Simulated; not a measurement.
# TlCs2F6W, PBEsol with spin-orbit coupling: a self-consistent calculation at fixed positions

Program: an electronic-structure code (development build), plane waves with its own PAW datasets. The cell is a known structure type with other elements put in, at an estimated volume. It was generated, and needn't be a real material.

## Input

Lengths are in Å, energies in eV and positions fractional. Keys for the starting density, mixing and convergence are left out.

```yaml
crystal:
  lattice:
    - [0.0, 4.751748, 4.751748]
    - [4.751748, 0.0, 4.751748]
    - [4.751748, 4.751748, 0.0]
  atoms:
    - { symbol: Tl, position: [0.5, 0.5, 0.5] }
    - { symbol: Cs, position: [0.25, 0.25, 0.25] }
    - { symbol: Cs, position: [0.75, 0.75, 0.75] }
    - { symbol: F, position: [0.782, 0.218, 0.218] }
    - { symbol: F, position: [0.218, 0.782, 0.218] }
    - { symbol: F, position: [0.218, 0.782, 0.782] }
    - { symbol: F, position: [0.782, 0.218, 0.782] }
    - { symbol: F, position: [0.218, 0.218, 0.782] }
    - { symbol: F, position: [0.782, 0.782, 0.218] }
    - { symbol: W, position: [0.0, 0.0, 0.0] }
kpoints:
  mp_grid: { grid: [4, 4, 4], shift: [0.0, 0.0, 0.0] }
magnetization:
  noncollinear: true
  spin_orbit: true
scf:
  occupations: { method: fermi_dirac }
hamiltonian:
  pseudopotentials: { kind: paw_fr }
  xc: pbesol
basis:
  ecutwfc: 420
```

## Result

- Free energy: -37598.8809 eV per cell, -3759.8881 eV per atom (its zero depends on the PAW datasets)
- Energy extrapolated to zero smearing: -37598.7607 eV per cell
- Valence electrons: 87
- k-points at the start of the run: 8
- Spin: spinor wavefunctions, with every site's spin moment under 0.01 μB

Electrons near each atom are the smooth valence density's integral over a sphere (radii in Å: Tl 1.40, Cs 1.40, F 0.96, W 1.40). The spheres may overlap, only waves up to 11 Å⁻¹ are summed, and the values aren't ionic charges.

| Atom | Electrons |
|---|---|
| Tl 1 | 11.17 |
| Cs 2 | 6.67 |
| Cs 3 | 6.67 |
| F 4 | 6.68 |
| F 5 | 6.68 |
| F 6 | 6.68 |
| F 7 | 6.68 |
| F 8 | 6.68 |
| F 9 | 6.68 |
| W 10 | 12.53 |

Long-wave Fourier components of the smooth valence density, as its integral over the cell times exp(-iG·r), in electrons:

| h k l | d, Å | Re | Im |
|---|---|---|---|
| 0 0 1 | 5.487 | 8.56 | 0.00 |
| 0 1 0 | 5.487 | 8.56 | 0.00 |
| 1 0 0 | 5.487 | 8.56 | 0.00 |
| 1 1 1 | 5.487 | 8.56 | 0.00 |
| 0 1 1 | 4.752 | 23.0 | 0.00 |
| 1 0 1 | 4.752 | 23.0 | 0.00 |
| 1 1 0 | 4.752 | 23.0 | 0.00 |
| 0 1 -1 | 3.360 | 13.5 | 0.00 |
| 1 0 -1 | 3.360 | 13.5 | 0.00 |
| 1 1 2 | 3.360 | 13.5 | 0.00 |
| 1 2 1 | 3.360 | 13.5 | 0.00 |
| 1 -1 0 | 3.360 | 13.5 | 0.00 |
| 2 1 1 | 3.360 | 13.5 | 0.00 |
| 0 1 2 | 2.865 | -1.48 | 0.00 |

A later search on this cell and these settings reached a state 66 meV per atom lower, so the state above isn't the ground state.
